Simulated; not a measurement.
# Zn8, LDA: a self-consistent calculation at fixed positions

Program: an electronic-structure code (development build), plane waves with its own PAW datasets. The cell is strained, with displaced atoms. It was generated, and needn't be a real material.

## Input

Lengths are in Å, energies in eV and positions fractional. Keys for the starting density, mixing and convergence are left out.

```yaml
crystal:
  lattice:
    - [4.042156, 2.280874, 0.063864]
    - [-2.762705, 4.679412, -0.00337]
    - [0.060841, 0.031515, 4.989935]
  atoms:
    - { symbol: Zn, position: [0.174775, 0.232892, 0.244086] }
    - { symbol: Zn, position: [0.157969, 0.750897, 0.254053] }
    - { symbol: Zn, position: [0.675594, 0.014361, 0.217] }
    - { symbol: Zn, position: [0.673731, 0.50341, 0.264245] }
    - { symbol: Zn, position: [0.326596, 0.007064, 0.757281] }
    - { symbol: Zn, position: [0.306986, 0.493116, 0.761111] }
    - { symbol: Zn, position: [0.842917, 0.257338, 0.756512] }
    - { symbol: Zn, position: [0.815087, 0.759796, 0.7516] }
kpoints:
  mp_grid: { grid: [4, 4, 4], shift: [0.0, 0.0, 0.0] }
magnetization:
  spin_polarized: false
scf:
  occupations: { method: fermi_dirac }
  lower_state_search: "off"
hamiltonian:
  pseudopotentials: { kind: paw }
  xc: lda
basis:
  ecutwfc: 420
```

## Result

- Free energy: -25969.3914 eV per cell, -3246.1739 eV per atom (its zero depends on the PAW datasets)
- Energy extrapolated to zero smearing: -25969.3667 eV per cell
- Valence electrons: 96
- k-points at the start of the run: 36
- Spin: not polarised

Electrons near each atom are the smooth valence density's integral over a sphere (radii in Å: Zn 1.40). The spheres may overlap, only waves up to 11 Å⁻¹ are summed, and the values aren't ionic charges.

| Atom | Electrons |
|---|---|
| Zn 1 | 11.28 |
| Zn 2 | 11.22 |
| Zn 3 | 11.32 |
| Zn 4 | 11.21 |
| Zn 5 | 11.26 |
| Zn 6 | 11.24 |
| Zn 7 | 11.28 |
| Zn 8 | 11.23 |

Long-wave Fourier components of the smooth valence density, as its integral over the cell times exp(-iG·r), in electrons:

| h k l | d, Å | Re | Im |
|---|---|---|---|
| 0 1 0 | 5.433 | 1.32 | -1.60 |
| 0 0 1 | 4.989 | 3.05 | 0.23 |
| 1 0 0 | 4.639 | 2.29 | -0.19 |
| 0 1 -1 | 3.676 | 2.30 | -0.41 |
| 0 1 1 | 3.673 | 2.80 | -1.81 |
| 1 -1 0 | 3.563 | 0.92 | -0.34 |
| 1 1 0 | 3.494 | -1.81 | -0.21 |
| 1 0 1 | 3.445 | 0.29 | 0.60 |
| 1 0 -1 | 3.352 | -1.50 | -0.05 |
| 1 -1 1 | 2.929 | -4.48 | 2.59 |
| 1 1 1 | 2.889 | -0.69 | -0.97 |
| 1 -1 -1 | 2.870 | 2.55 | 2.73 |
| 1 1 -1 | 2.835 | -1.69 | 4.96 |
| 0 2 0 | 2.716 | 0.08 | -1.69 |

This state isn't known to be the ground state.
